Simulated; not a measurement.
# PdZn, r2SCAN: a self-consistent calculation at fixed positions

Program: an electronic-structure code (development build), plane waves with its own PAW datasets. The cell is a known structure type with other elements put in, at an estimated volume. It was generated, and needn't be a real material.

## Input

Lengths are in Å, energies in eV and positions fractional. Keys for the starting density, mixing and convergence are left out.

```yaml
crystal:
  lattice:
    - [3.028457, 0.0, 0.0]
    - [0.0, 3.028457, 0.0]
    - [0.0, 0.0, 3.028457]
  atoms:
    - { symbol: Pd, position: [0.0, 0.0, 0.0] }
    - { symbol: Zn, position: [0.5, 0.5, 0.5] }
kpoints:
  mp_grid: { grid: [6, 6, 6], shift: [0.0, 0.0, 0.0] }
magnetization:
  spin_polarized: false
scf:
  occupations: { method: gaussian, width: 0.1948 }
  lower_state_search: "off"
hamiltonian:
  pseudopotentials: { kind: paw }
  xc: r2scan
basis:
  ecutwfc: 500
```

## Result

- Free energy: -10312.5834 eV per cell, -5156.2917 eV per atom (its zero depends on the PAW datasets)
- Energy extrapolated to zero smearing: -10312.5723 eV per cell
- Valence electrons: 30
- k-points at the start of the run: 20
- Spin: not polarised

Electrons near each atom are the smooth valence density's integral over a sphere (radii in Å: Pd 1.40, Zn 1.40). The spheres may overlap, only waves up to 11 Å⁻¹ are summed, and the values aren't ionic charges.

| Atom | Electrons |
|---|---|
| Pd 1 | 17.51 |
| Zn 2 | 11.48 |

Long-wave Fourier components of the smooth valence density, as its integral over the cell times exp(-iG·r), in electrons:

| h k l | d, Å | Re | Im |
|---|---|---|---|
| 0 0 1 | 3.029 | 3.27 | 0.00 |
| 0 1 0 | 3.029 | 3.27 | 0.00 |
| 1 0 0 | 3.029 | 3.27 | 0.00 |
| 0 1 1 | 2.141 | 14.9 | 0.00 |
| 0 1 -1 | 2.141 | 14.9 | 0.00 |
| 1 0 1 | 2.141 | 14.9 | 0.00 |
| 1 0 -1 | 2.141 | 14.9 | 0.00 |
| 1 1 0 | 2.141 | 14.9 | 0.00 |
| 1 -1 0 | 2.141 | 14.9 | 0.00 |
| 1 1 1 | 1.748 | 0.21 | 0.00 |
| 1 1 -1 | 1.748 | 0.21 | 0.00 |
| 1 -1 1 | 1.748 | 0.21 | 0.00 |
| 1 -1 -1 | 1.748 | 0.21 | 0.00 |
| 0 0 2 | 1.514 | 9.25 | 0.00 |

This state isn't known to be the ground state.
